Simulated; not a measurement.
# Al11Mo4Re, r2SCAN: a self-consistent calculation at fixed positions

Program: an electronic-structure code (development build), plane waves with its own PAW datasets. The cell is a crystal's, with a point defect. It was generated, and needn't be a real material.

## Input

Lengths are in Å, energies in eV and positions fractional. Keys for the starting density, mixing and convergence are left out.

```yaml
crystal:
  lattice:
    - [0.001923, 3.716149, 0.003182]
    - [8.481255, -1.853687, -0.003476]
    - [1.788098, -0.006341, -8.489413]
  atoms:
    - { symbol: Al, position: [0.004009, 0.99373, 0.853596] }
    - { symbol: Al, position: [0.8971, 0.754243, 0.638171] }
    - { symbol: Al, position: [0.469345, 0.001958, 0.102636] }
    - { symbol: Al, position: [0.755364, 0.503884, 0.960378] }
    - { symbol: Mo, position: [0.989326, 0.008771, 0.337083] }
    - { symbol: Al, position: [0.247021, 0.495433, 0.699278] }
    - { symbol: Al, position: [0.125437, 0.258325, 0.498266] }
    - { symbol: Mo, position: [0.362716, 0.764105, 0.896642] }
    - { symbol: Al, position: [0.259386, 0.495268, 0.209722] }
    - { symbol: Al, position: [0.630116, 0.246737, 0.750017] }
    - { symbol: Al, position: [0.502061, 0.998896, 0.608167] }
    - { symbol: Mo, position: [0.738655, 0.493692, 0.450205] }
    - { symbol: Re, position: [0.61856, 0.247674, 0.271305] }
    - { symbol: Al, position: [0.402533, 0.746694, 0.400999] }
    - { symbol: Mo, position: [0.139123, 0.240216, 0.006491] }
    - { symbol: Al, position: [0.865431, 0.752298, 0.150447] }
kpoints:
  mp_grid: { grid: [5, 2, 2], shift: [0.0, 0.0, 0.0] }
magnetization:
  spin_polarized: false
scf:
  occupations: { method: gaussian, width: 0.0256 }
  lower_state_search: "off"
hamiltonian:
  pseudopotentials: { kind: paw }
  xc: r2scan
basis:
  ecutwfc: 500
```

## Result

- Free energy: -36696.9884 eV per cell, -2293.5618 eV per atom (its zero depends on the PAW datasets)
- Energy extrapolated to zero smearing: -36696.9866 eV per cell
- Valence electrons: 104
- k-points at the start of the run: 12
- Spin: not polarised

Electrons near each atom are the smooth valence density's integral over a sphere (radii in Å: Al 1.40, Mo 1.40, Re 1.40). The spheres may overlap, only waves up to 11 Å⁻¹ are summed, and the values aren't ionic charges.

| Atom | Electrons |
|---|---|
| Al 1 | 2.28 |
| Al 2 | 2.12 |
| Al 3 | 2.31 |
| Al 4 | 2.05 |
| Mo 5 | 12.61 |
| Al 6 | 2.10 |
| Al 7 | 2.32 |
| Mo 8 | 12.58 |
| Al 9 | 2.21 |
| Al 10 | 2.14 |
| Al 11 | 2.14 |
| Mo 12 | 12.64 |
| Re 13 | 13.59 |
| Al 14 | 2.16 |
| Mo 15 | 12.54 |
| Al 16 | 2.14 |

Long-wave Fourier components of the smooth valence density, as its integral over the cell times exp(-iG·r), in electrons:

| h k l | d, Å | Re | Im |
|---|---|---|---|
| 0 0 1 | 8.489 | 1.55 | -17.9 |
| 0 1 0 | 8.300 | 2.12 | -12.6 |
| 0 1 1 | 6.661 | -11.8 | -4.40 |
| 0 1 -1 | 5.403 | 23.6 | 5.07 |
| 0 0 2 | 4.245 | 5.05 | 23.7 |
| 0 2 0 | 4.150 | -9.33 | 0.28 |
| 0 1 2 | 4.141 | -16.5 | 6.22 |
| 0 2 1 | 4.075 | -29.0 | -5.83 |
| 1 0 0 | 3.627 | 0.80 | 1.97 |
| 1 -1 0 | 3.625 | 2.37 | -4.23 |
| 0 1 -2 | 3.498 | -4.59 | -0.50 |
| 0 2 -1 | 3.457 | -22.5 | 5.11 |
| 1 -1 -1 | 3.392 | 7.93 | 21.4 |
| 1 0 1 | 3.389 | 10.6 | -23.3 |

This state isn't known to be the ground state.
